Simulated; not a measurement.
# YNi12, PBE: a self-consistent calculation at fixed positions

Program: an electronic-structure code (development build), plane waves with its own PAW datasets. The cell is a slab in vacuum. It was generated, and needn't be a real material.

## Input

Lengths are in Å, energies in eV and positions fractional. Keys for the starting density, mixing and convergence are left out.

```yaml
crystal:
  lattice:
    - [4.875703, 0.0, 0.0]
    - [0.175822, 8.119529, 0.0]
    - [0.0, 0.0, 13.145389]
  atoms:
    - { symbol: "Y", position: [0.615745, 0.581501, 0.266458] }
    - { symbol: Ni, position: [0.837781, 0.327646, 0.114464] }
    - { symbol: Ni, position: [0.352911, 0.827389, 0.112178] }
    - { symbol: Ni, position: [0.351228, 0.317824, 0.104621] }
    - { symbol: Ni, position: [0.828665, 0.800669, 0.094459] }
    - { symbol: Ni, position: [0.091617, 0.581079, 0.121423] }
    - { symbol: Ni, position: [0.072075, 0.346752, 0.284606] }
    - { symbol: Ni, position: [0.556385, 0.080319, 0.09722] }
    - { symbol: Ni, position: [0.079709, 0.80213, 0.261642] }
    - { symbol: Ni, position: [0.066419, 0.061192, 0.184245] }
    - { symbol: Ni, position: [0.582025, 0.91727, 0.275515] }
    - { symbol: Ni, position: [0.58793, 0.57118, 0.049042] }
    - { symbol: Ni, position: [0.592882, 0.189186, 0.268439] }
kpoints:
  mp_grid: { grid: [4, 3, 1], shift: [0.0, 0.0, 0.0] }
magnetization:
  spin_polarized: false
scf:
  occupations: { method: fermi_dirac }
  lower_state_search: "off"
hamiltonian:
  pseudopotentials: { kind: paw }
  xc: pbe
basis:
  ecutwfc: 420
```

## Result

- Free energy: -73915.6312 eV per cell, -5685.8178 eV per atom (its zero depends on the PAW datasets)
- Energy extrapolated to zero smearing: -73915.0564 eV per cell
- Valence electrons: 227
- k-points at the start of the run: 7
- Spin: not polarised

Electrons near each atom are the smooth valence density's integral over a sphere (radii in Å: Y 1.40, Ni 1.38). The spheres may overlap, only waves up to 11 Å⁻¹ are summed, and the values aren't ionic charges.

| Atom | Electrons |
|---|---|
| Y 1 | 8.83 |
| Ni 2 | 17.65 |
| Ni 3 | 17.76 |
| Ni 4 | 17.69 |
| Ni 5 | 17.71 |
| Ni 6 | 17.72 |
| Ni 7 | 17.24 |
| Ni 8 | 17.66 |
| Ni 9 | 17.54 |
| Ni 10 | 17.42 |
| Ni 11 | 17.51 |
| Ni 12 | 17.51 |
| Ni 13 | 17.45 |

Long-wave Fourier components of the smooth valence density, as its integral over the cell times exp(-iG·r), in electrons:

| h k l | d, Å | Re | Im |
|---|---|---|---|
| 0 0 1 | 13.145 | 95.7 | -168 |
| 0 1 0 | 8.120 | 7.51 | 1.19 |
| 0 1 1 | 6.908 | -12.1 | -8.60 |
| 0 1 -1 | 6.908 | -5.02 | 22.3 |
| 0 0 2 | 6.573 | -49.0 | -99.5 |
| 0 1 2 | 5.109 | -22.8 | 11.3 |
| 0 1 -2 | 5.109 | -30.0 | 8.38 |
| 1 0 0 | 4.875 | -8.28 | 8.00 |
| 1 0 1 | 4.570 | -9.98 | 1.89 |
| 1 0 -1 | 4.570 | -13.2 | 7.87 |
| 0 0 3 | 4.382 | -18.5 | -26.7 |
| 1 1 0 | 4.220 | -14.1 | 9.89 |
| 1 -1 0 | 4.140 | -18.9 | -2.87 |
| 0 2 0 | 4.060 | -20.0 | 17.8 |

This state isn't known to be the ground state.
